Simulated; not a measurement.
# B4Lu2, HSE06: a self-consistent calculation at fixed positions

Program: an electronic-structure code (development build), plane waves with its own PAW datasets. The cell is strained, with displaced atoms. It was generated, and needn't be a real material.

## Input

Lengths are in Å, energies in eV and positions fractional. Keys for the starting density, mixing and convergence are left out.

```yaml
crystal:
  lattice:
    - [4.686439, 2.771193, 0.019881]
    - [-1.587348, 2.814843, -0.069273]
    - [0.050924, -0.061978, 3.673364]
  atoms:
    - { symbol: B, position: [0.183465, 0.4129, 0.507569] }
    - { symbol: B, position: [0.694023, 0.032793, 0.500934] }
    - { symbol: B, position: [0.334362, 0.01627, 0.517886] }
    - { symbol: B, position: [0.796638, 0.486023, 0.489225] }
    - { symbol: Lu, position: [0.975151, 0.966343, 0.053916] }
    - { symbol: Lu, position: [0.519584, 0.519738, 0.982171] }
kpoints:
  mp_grid: { grid: [2, 4, 3], shift: [0, 0, 0] }
magnetization:
  spin_polarized: false
scf:
  occupations: { method: fermi_dirac }
hamiltonian:
  pseudopotentials: { kind: paw }
  xc: hse06
basis:
  ecutwfc: 420
```

## Result

The hybrid ran on the mesh above. Its free energy and density were then corrected to a 4×6×5 mesh, by adding the change that a PBE run showed between the two meshes.

- Free energy: -30090.0472 eV per cell, -5015.0079 eV per atom (its zero depends on the PAW datasets)
- Valence electrons: 62
- k-points at the start of the run: 14
- Spin: not polarised

Electrons near each atom are the smooth valence density's integral over a sphere (radii in Å: B 1.15, Lu 1.40). The spheres may overlap, only waves up to 11 Å⁻¹ are summed, and the values aren't ionic charges.

| Atom | Electrons |
|---|---|
| B 1 | 3.16 |
| B 2 | 3.43 |
| B 3 | 3.23 |
| B 4 | 3.38 |
| Lu 5 | 23.36 |
| Lu 6 | 23.37 |

Long-wave Fourier components of the smooth valence density, as the integral over the cell of the density times exp(-iG·r), in electrons:

| h k l | d, Å | Re | Im |
|---|---|---|---|
| 1 0 0 | 5.443 | -0.48 | 6.42 |
| 0 0 1 | 3.671 | 29.8 | -4.08 |
| 0 1 0 | 3.229 | -0.06 | 4.45 |
| 1 0 1 | 3.055 | 0.26 | -3.30 |
| 1 0 -1 | 3.032 | -1.71 | 12.3 |
| 1 1 0 | 2.803 | 29.1 | 1.59 |
| 1 -1 0 | 2.752 | 31.2 | -0.92 |
| 2 0 0 | 2.722 | 27.7 | 1.09 |
| 0 1 -1 | 2.478 | -2.01 | 12.3 |
| 0 1 1 | 2.374 | -0.23 | -0.64 |
| 1 1 -1 | 2.264 | 25.3 | 4.44 |
| 1 -1 1 | 2.246 | 27.7 | -3.77 |
| 2 0 1 | 2.195 | 29.4 | -2.23 |
| 1 1 1 | 2.193 | 28.5 | -1.33 |

This state isn't known to be the ground state.
